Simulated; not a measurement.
# Ir4H4Sn4Ce4, a composed functional: a self-consistent calculation at fixed positions

Program: an electronic-structure code (development build), plane waves with its own PAW datasets. The cell is a known structure type with other elements put in, then strained and with its atoms displaced. It was generated, and needn't be a real material.

## Input

Lengths are in Å, energies in eV and positions fractional. Keys for the starting density, mixing and convergence are left out.

```yaml
crystal:
  lattice:
    - [7.426338, 0.006769, 0.032696]
    - [0.007899, 8.497979, -0.035808]
    - [0.019867, -0.018646, 4.469456]
  atoms:
    - { symbol: Ir, position: [0.777124, 0.910633, 0.243775] }
    - { symbol: Ir, position: [0.201644, 0.109146, 0.746023] }
    - { symbol: Ir, position: [0.727457, 0.410105, 0.756775] }
    - { symbol: Ir, position: [0.285666, 0.586903, 0.213819] }
    - { symbol: H, position: [0.430082, 0.079795, 0.782206] }
    - { symbol: H, position: [0.565528, 0.918435, 0.258261] }
    - { symbol: H, position: [0.049596, 0.578484, 0.253882] }
    - { symbol: H, position: [0.93117, 0.432385, 0.76397] }
    - { symbol: Sn, position: [0.655047, 0.573002, 0.233341] }
    - { symbol: Sn, position: [0.327901, 0.432462, 0.756061] }
    - { symbol: Sn, position: [0.809533, 0.080532, 0.769785] }
    - { symbol: Sn, position: [0.170968, 0.93955, 0.244001] }
    - { symbol: Ce, position: [0.018211, 0.299853, 0.207871] }
    - { symbol: Ce, position: [0.009235, 0.693593, 0.721817] }
    - { symbol: Ce, position: [0.492903, 0.825249, 0.705714] }
    - { symbol: Ce, position: [0.51129, 0.206445, 0.23039] }
kpoints:
  mp_grid: { grid: [3, 2, 4], shift: [0.0, 0.5, 0.5] }
magnetization:
  spin_polarized: false
scf:
  occupations: { method: fermi_dirac }
  lower_state_search: "off"
hamiltonian:
  pseudopotentials: { kind: paw }
  xc: { exchange: { rpbe: 0.71, b88: 0.29 }, correlation: vwn5 }
basis:
  ecutwfc: 420
```

## Result

- Free energy: -99262.2639 eV per cell, -6203.8915 eV per atom (its zero depends on the PAW datasets)
- Energy extrapolated to zero smearing: -99261.9136 eV per cell
- Valence electrons: 176
- k-points at the start of the run: 12
- Spin: not polarised

Electrons near each atom are the smooth valence density's integral over a sphere (radii in Å: Ir 1.40, H 0.66, Sn 1.40, Ce 1.40). The spheres may overlap, only waves up to 11 Å⁻¹ are summed, and the values aren't ionic charges.

| Atom | Electrons |
|---|---|
| Ir 1 | 16.19 |
| Ir 2 | 16.13 |
| Ir 3 | 16.25 |
| Ir 4 | 16.18 |
| H 5 | 0.76 |
| H 6 | 0.83 |
| H 7 | 0.74 |
| H 8 | 0.86 |
| Sn 9 | 12.47 |
| Sn 10 | 12.58 |
| Sn 11 | 12.51 |
| Sn 12 | 12.48 |
| Ce 13 | 9.41 |
| Ce 14 | 9.36 |
| Ce 15 | 9.39 |
| Ce 16 | 9.38 |

Long-wave Fourier components of the smooth valence density, as its integral over the cell times exp(-iG·r), in electrons:

| h k l | d, Å | Re | Im |
|---|---|---|---|
| 0 1 0 | 8.498 | -0.62 | -3.77 |
| 1 0 0 | 7.426 | -0.76 | -0.70 |
| 1 1 0 | 5.597 | 14.3 | 0.34 |
| 1 -1 0 | 5.587 | 15.1 | 4.48 |
| 0 0 1 | 4.469 | 6.72 | 0.19 |
| 0 2 0 | 4.249 | 26.2 | -1.34 |
| 0 1 -1 | 3.969 | -24.9 | -2.94 |
| 0 1 1 | 3.942 | 18.5 | -4.92 |
| 1 0 1 | 3.844 | 0.14 | 2.46 |
| 1 0 -1 | 3.814 | 1.18 | -2.70 |
| 2 0 0 | 3.713 | -38.0 | -5.81 |
| 1 2 0 | 3.691 | -19.2 | -1.06 |
| 1 -2 0 | 3.685 | 15.0 | 3.20 |
| 1 -1 1 | 3.511 | 9.54 | -0.96 |

This state isn't known to be the ground state.
